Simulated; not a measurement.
# BeFH3, PBE: a self-consistent calculation at fixed positions

Program: an electronic-structure code (development build), plane waves with its own PAW datasets. The system is an isolated atom, molecule or cluster in a periodic box.

## Input

Lengths are in Å, energies in eV and positions fractional. Keys for the starting density, mixing and convergence are left out.

```yaml
crystal:
  lattice:
    - [11.572486, 0.0, 0.0]
    - [0.0, 11.572486, 0.0]
    - [0.0, 0.0, 11.572486]
  atoms:
    - { symbol: Be, position: [0.5, 0.5, 0.5] }
    - { symbol: F, position: [0.572829303, 0.572829303, 0.572829303] }
    - { symbol: H, position: [0.557829073, 0.442170927, 0.442170927] }
    - { symbol: H, position: [0.442170927, 0.557829073, 0.442170927] }
    - { symbol: H, position: [0.442170927, 0.442170927, 0.557829073] }
  symmetry: { detect: false, time_reversal: true }
kpoints:
  mp_grid: { grid: [1, 1, 1], shift: [0.0, 0.0, 0.0] }
magnetization:
  spin_polarized: false
scf:
  occupations: { method: fermi_dirac, width: 0.0493 }
  lower_state_search: "off"
hamiltonian:
  pseudopotentials: { kind: paw }
  xc: pbe
basis:
  ecutwfc: 420
```

## Result

- Free energy: -941.8365 eV per cell, -188.3673 eV per atom (its zero depends on the PAW datasets)
- Energy extrapolated to zero smearing: -941.7682 eV per cell
- Valence electrons: 12
- k-points at the start of the run: 1
- Spin: not polarised

Electrons near each atom are the smooth valence density's integral over a sphere (radii in Å: Be 1.31, F 0.96, H 0.66). The spheres may overlap, only waves up to 11 Å⁻¹ are summed, and the values aren't ionic charges.

| Atom | Electrons |
|---|---|
| Be 1 | 4.57 |
| F 2 | 6.61 |
| H 3 | 0.66 |
| H 4 | 0.66 |
| H 5 | 0.66 |

Long-wave Fourier components of the smooth valence density, as its integral over the cell times exp(-iG·r), in electrons:

| h k l | d, Å | Re | Im |
|---|---|---|---|
| 0 0 1 | 11.572 | -10.7 | 2.76 |
| 0 1 0 | 11.572 | -10.7 | 2.76 |
| 1 0 0 | 11.572 | -10.7 | 2.76 |
| 0 1 1 | 8.183 | 8.33 | -4.82 |
| 0 1 -1 | 8.183 | 10.8 | 0.00 |
| 1 0 1 | 8.183 | 8.33 | -4.82 |
| 1 0 -1 | 8.183 | 10.8 | 0.00 |
| 1 1 0 | 8.183 | 8.33 | -4.82 |
| 1 -1 0 | 8.183 | 10.8 | 0.00 |
| 1 1 1 | 6.681 | -5.30 | 5.62 |
| 1 1 -1 | 6.681 | -9.66 | 2.82 |
| 1 -1 1 | 6.681 | -9.66 | 2.82 |
| 1 -1 -1 | 6.681 | -9.66 | -2.82 |
| 0 0 2 | 5.786 | 7.38 | -4.65 |

This state isn't known to be the ground state.
